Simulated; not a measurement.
# Al2Cd2Sb2F2Sn, a composed functional: a self-consistent calculation at fixed positions

Program: an electronic-structure code (development build), plane waves with its own PAW datasets. The cell is a crystal's, with a point defect. It was generated, and needn't be a real material.

## Input

Lengths are in Å, energies in eV and positions fractional. Keys for the starting density, mixing and convergence are left out.

```yaml
crystal:
  lattice:
    - [4.507416, -0.01578, -0.012112]
    - [-0.01578, 4.512315, 0.010028]
    - [-0.025762, 0.021329, 9.495132]
  atoms:
    - { symbol: Al, position: [0.217995, 0.225259, 0.360684] }
    - { symbol: Al, position: [0.749298, 0.727156, 0.649121] }
    - { symbol: Cd, position: [0.273621, 0.742398, 0.013556] }
    - { symbol: Cd, position: [0.757088, 0.214536, 0.99201] }
    - { symbol: Sb, position: [0.257337, 0.25293, 0.806187] }
    - { symbol: Sb, position: [0.7508, 0.759251, 0.197545] }
    - { symbol: F, position: [0.239656, 0.769769, 0.498375] }
    - { symbol: F, position: [0.757321, 0.233424, 0.487965] }
    - { symbol: Sn, position: [0.762755, 0.260952, 0.302981] }
kpoints:
  mp_grid: { grid: [4, 4, 2], shift: [0.0, 0.0, 0.5] }
magnetization:
  spin_polarized: false
scf:
  occupations: { method: fermi_dirac }
  lower_state_search: "off"
hamiltonian:
  pseudopotentials: { kind: paw }
  xc: { exchange: r2scan, correlation: pbesol }
basis:
  ecutwfc: 500
```

## Result

- Free energy: -38318.1304 eV per cell, -4257.5700 eV per atom (its zero depends on the PAW datasets)
- Energy extrapolated to zero smearing: -38318.1181 eV per cell
- Valence electrons: 104
- k-points at the start of the run: 16
- Spin: not polarised

Electrons near each atom are the smooth valence density's integral over a sphere (radii in Å: Al 1.40, Cd 1.40, Sb 1.40, F 0.96, Sn 1.40). The spheres may overlap, only waves up to 11 Å⁻¹ are summed, and the values aren't ionic charges.

| Atom | Electrons |
|---|---|
| Al 1 | 2.31 |
| Al 2 | 1.49 |
| Cd 3 | 18.76 |
| Cd 4 | 18.81 |
| Sb 5 | 13.09 |
| Sb 6 | 13.54 |
| F 7 | 6.66 |
| F 8 | 6.90 |
| Sn 9 | 13.58 |

Long-wave Fourier components of the smooth valence density, as its integral over the cell times exp(-iG·r), in electrons:

| h k l | d, Å | Re | Im |
|---|---|---|---|
| 0 0 1 | 9.495 | 26.5 | -13.5 |
| 0 0 2 | 4.747 | 18.1 | 7.20 |
| 0 1 0 | 4.512 | 4.02 | -10.3 |
| 1 0 0 | 4.507 | -0.39 | 10.6 |
| 0 1 1 | 4.082 | 12.8 | 3.16 |
| 1 0 -1 | 4.080 | -29.6 | -1.94 |
| 0 1 -1 | 4.068 | -9.40 | 3.54 |
| 1 0 1 | 4.063 | 23.9 | -4.45 |
| 0 1 2 | 3.278 | 27.2 | 6.80 |
| 1 0 -2 | 3.278 | -4.45 | -7.82 |
| 0 1 -2 | 3.263 | -19.2 | 7.11 |
| 1 0 2 | 3.260 | 2.17 | -6.38 |
| 1 -1 0 | 3.200 | -27.3 | 6.55 |
| 1 1 0 | 3.178 | 27.8 | 0.75 |

This state isn't known to be the ground state.
